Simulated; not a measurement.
# Pt2Dy, r2SCAN: a self-consistent calculation at fixed positions

Program: an electronic-structure code (development build), plane waves with its own PAW datasets. The cell is a known structure type with other elements put in, then strained and with its atoms displaced. It was generated, and needn't be a real material.

## Input

Lengths are in Å, energies in eV and positions fractional. Keys for the starting density, mixing and convergence are left out.

```yaml
crystal:
  lattice:
    - [4.298147, 0.053705, -0.03892]
    - [-2.102564, 3.848837, 0.080348]
    - [-0.027936, 0.050465, 3.202238]
  atoms:
    - { symbol: Pt, position: [0.391039, 0.731745, 0.444594] }
    - { symbol: Pt, position: [0.583789, 0.334078, 0.493505] }
    - { symbol: Dy, position: [0.994849, 0.07161, 0.094076] }
kpoints:
  mp_grid: { grid: [5, 5, 6], shift: [0.0, 0.0, 0.5] }
magnetization:
  spin_polarized: false
scf:
  occupations: { method: fermi_dirac }
hamiltonian:
  pseudopotentials: { kind: paw }
  xc: r2scan
basis:
  ecutwfc: 500
```

## Result

- Free energy: -35687.4658 eV per cell, -11895.8219 eV per atom (its zero depends on the PAW datasets)
- Energy extrapolated to zero smearing: -35687.3308 eV per cell
- Valence electrons: 56
- k-points at the start of the run: 75
- Spin: not polarised

Electrons near each atom are the smooth valence density's integral over a sphere (radii in Å: Pt 1.40, Dy 1.40). The spheres may overlap, only waves up to 11 Å⁻¹ are summed, and the values aren't ionic charges.

| Atom | Electrons |
|---|---|
| Pt 1 | 17.59 |
| Pt 2 | 17.59 |
| Dy 3 | 18.21 |

Long-wave Fourier components of the smooth valence density, as its integral over the cell times exp(-iG·r), in electrons:

| h k l | d, Å | Re | Im |
|---|---|---|---|
| 0 1 0 | 3.873 | 5.14 | -4.72 |
| 1 0 0 | 3.798 | -6.87 | -1.24 |
| 1 -1 0 | 3.718 | 5.86 | 4.67 |
| 0 0 1 | 3.201 | -11.3 | -11.8 |
| 0 1 1 | 2.507 | 13.7 | -9.54 |
| 1 -1 -1 | 2.464 | 7.35 | 9.68 |
| 1 0 -1 | 2.448 | 24.2 | 4.44 |
| 1 0 1 | 2.447 | 21.2 | -2.25 |
| 0 1 -1 | 2.430 | 13.1 | 0.41 |
| 1 -1 1 | 2.389 | 16.7 | 2.13 |
| 1 1 0 | 2.238 | 21.0 | -5.51 |
| 1 -2 0 | 2.189 | 18.9 | 14.8 |
| 2 -1 0 | 2.148 | 18.5 | 8.56 |
| 0 2 0 | 1.937 | -3.78 | -2.58 |

This state isn't known to be the ground state.
